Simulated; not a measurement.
# O8La4AuLi, r2SCAN: a self-consistent calculation at fixed positions

Program: an electronic-structure code (development build), plane waves with its own PAW datasets. The cell is a slab in vacuum. It was generated, and needn't be a real material.

## Input

Lengths are in Å, energies in eV and positions fractional. Keys for the starting density, mixing and convergence are left out.

```yaml
crystal:
  lattice:
    - [5.692324, 0.0, 0.0]
    - [0.353088, 5.991257, 0.0]
    - [0.0, 0.0, 22.44194984]
  atoms:
    - { symbol: O, position: [0.740115, 0.982486, 0.46597047] }
    - { symbol: O, position: [0.227684, 0.436976, 0.46973775] }
    - { symbol: O, position: [0.766666, 0.478741, 0.45499811] }
    - { symbol: O, position: [0.218532, 0.955919, 0.46706529] }
    - { symbol: La, position: [0.023923, 0.221512, 0.54939601] }
    - { symbol: La, position: [0.995876, 0.139602, 0.37875497] }
    - { symbol: La, position: [0.500847, 0.699924, 0.38472674] }
    - { symbol: La, position: [0.444985, 0.731172, 0.551174] }
    - { symbol: Au, position: [0.485005, 0.17436, 0.46823522] }
    - { symbol: O, position: [0.773172, 0.971311, 0.61003946] }
    - { symbol: O, position: [0.251094, 0.475819, 0.62124503] }
    - { symbol: O, position: [0.24575, 0.965682, 0.60736856] }
    - { symbol: O, position: [0.699471, 0.482216, 0.61297643] }
    - { symbol: Li, position: [0.002474, 0.706556, 0.4656551] }
kpoints:
  mp_grid: { grid: [3, 3, 1], shift: [0.0, 0.5, 0.0] }
magnetization:
  spin_polarized: false
scf:
  occupations: { method: fermi_dirac }
  lower_state_search: "off"
hamiltonian:
  pseudopotentials: { kind: paw }
  xc: r2scan
efield:
  axis: 3
  dipole_correction: true
  amplitude: -0.18
basis:
  ecutwfc: 500
```

## Result

- Free energy: -42971.6322 eV per cell, -3069.4023 eV per atom (its zero depends on the PAW datasets)
- Energy extrapolated to zero smearing: -42971.3823 eV per cell
- Valence electrons: 114
- k-points at the start of the run: 5
- Spin: not polarised

Electrons near each atom are the smooth valence density's integral over a sphere (radii in Å: O 0.95, La 1.40, Au 1.40, Li 1.40). The spheres may overlap, only waves up to 11 Å⁻¹ are summed, and the values aren't ionic charges.

| Atom | Electrons |
|---|---|
| O 1 | 5.77 |
| O 2 | 5.63 |
| O 3 | 5.53 |
| O 4 | 5.68 |
| La 5 | 8.14 |
| La 6 | 8.05 |
| La 7 | 8.06 |
| La 8 | 8.27 |
| Au 9 | 18.37 |
| O 10 | 5.28 |
| O 11 | 5.30 |
| O 12 | 5.53 |
| O 13 | 5.30 |
| Li 14 | 3.31 |

Long-wave Fourier components of the smooth valence density, as the integral over the cell of the density times exp(-iG·r), in electrons:

| h k l | d, Å | Re | Im |
|---|---|---|---|
| 0 0 1 | 22.442 | -98.9 | -1.62 |
| 0 0 2 | 11.221 | 61.9 | 3.07 |
| 0 0 3 | 7.481 | -21.8 | -6.02 |
| 0 1 0 | 5.991 | 10.1 | -10.8 |
| 0 1 1 | 5.788 | -11.8 | 7.50 |
| 0 1 -1 | 5.788 | -7.30 | 14.1 |
| 1 0 0 | 5.683 | -12.1 | -5.38 |
| 0 0 4 | 5.611 | -4.83 | 12.4 |
| 1 0 1 | 5.509 | 13.8 | 6.51 |
| 1 0 -1 | 5.509 | 9.76 | 3.62 |
| 0 1 2 | 5.285 | 12.4 | -6.28 |
| 0 1 -2 | 5.285 | 3.57 | -15.3 |
| 1 0 2 | 5.069 | -13.8 | -7.66 |
| 1 0 -2 | 5.069 | -7.43 | -0.95 |

This state isn't known to be the ground state.
